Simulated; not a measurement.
# Ba3Tm2Cl2O5, r2SCAN: a self-consistent calculation at fixed positions

Program: an electronic-structure code (development build), plane waves with its own PAW datasets. The cell is a known structure type with other elements put in, at an estimated volume. It was generated, and needn't be a real material.

## Input

Lengths are in Å, energies in eV and positions fractional. Keys for the starting density, mixing and convergence are left out.

```yaml
crystal:
  lattice:
    - [0.0, 4.18578, 0.0]
    - [4.18578, 0.0, 0.0]
    - [2.09289, 2.09289, -12.317017]
  atoms:
    - { symbol: Ba, position: [0.5, 0.5, 0.0] }
    - { symbol: Ba, position: [0.3386, 0.3386, 0.3228] }
    - { symbol: Ba, position: [0.6614, 0.6614, 0.6772] }
    - { symbol: Tm, position: [0.0822, 0.0822, 0.8356] }
    - { symbol: Tm, position: [0.9178, 0.9178, 0.1644] }
    - { symbol: Cl, position: [0.2053, 0.2053, 0.5894] }
    - { symbol: Cl, position: [0.7947, 0.7947, 0.4106] }
    - { symbol: O, position: [0.594, 0.094, 0.812] }
    - { symbol: O, position: [0.094, 0.594, 0.812] }
    - { symbol: O, position: [0.406, 0.906, 0.188] }
    - { symbol: O, position: [0.906, 0.406, 0.188] }
    - { symbol: O, position: [0.0, 0.0, 0.0] }
kpoints:
  mp_grid: { grid: [4, 4, 2], shift: [0.0, 0.0, 0.0] }
magnetization:
  spin_polarized: false
scf:
  occupations: { method: fermi_dirac }
  lower_state_search: standard
hamiltonian:
  pseudopotentials: { kind: paw }
  xc: r2scan
basis:
  ecutwfc: 500
```

## Result

- Free energy: -48770.8819 eV per cell, -4064.2402 eV per atom (its zero depends on the PAW datasets)
- Energy extrapolated to zero smearing: -48770.5906 eV per cell
- Valence electrons: 120
- k-points at the start of the run: 14
- Spin: not polarised

Electrons near each atom are the smooth valence density's integral over a sphere (radii in Å: Ba 1.40, Tm 1.40, Cl 1.28, O 0.95). The spheres may overlap, only waves up to 11 Å⁻¹ are summed, and the values aren't ionic charges.

| Atom | Electrons |
|---|---|
| Ba 1 | 7.33 |
| Ba 2 | 7.40 |
| Ba 3 | 7.40 |
| Tm 4 | 21.53 |
| Tm 5 | 21.53 |
| Cl 6 | 6.29 |
| Cl 7 | 6.29 |
| O 8 | 5.77 |
| O 9 | 5.77 |
| O 10 | 5.77 |
| O 11 | 5.77 |
| O 12 | 5.80 |

Long-wave Fourier components of the smooth valence density, as its integral over the cell times exp(-iG·r), in electrons:

| h k l | d, Å | Re | Im |
|---|---|---|---|
| 0 0 1 | 12.317 | 27.5 | 0.00 |
| 0 0 2 | 6.159 | -26.7 | 0.00 |
| 0 1 0 | 4.127 | 28.8 | 0.00 |
| 0 1 1 | 4.127 | 28.8 | 0.00 |
| 1 0 0 | 4.127 | 28.8 | 0.00 |
| 1 0 1 | 4.127 | 28.8 | 0.00 |
| 0 0 3 | 4.106 | -33.8 | 0.00 |
| 0 1 2 | 3.729 | 3.94 | 0.00 |
| 0 1 -1 | 3.729 | 3.94 | 0.00 |
| 1 0 2 | 3.729 | 3.94 | 0.00 |
| 1 0 -1 | 3.729 | 3.94 | 0.00 |
| 0 1 3 | 3.190 | -21.7 | 0.00 |
| 0 1 -2 | 3.190 | -21.7 | 0.00 |
| 1 0 3 | 3.190 | -21.7 | 0.00 |

This state isn't known to be the ground state.
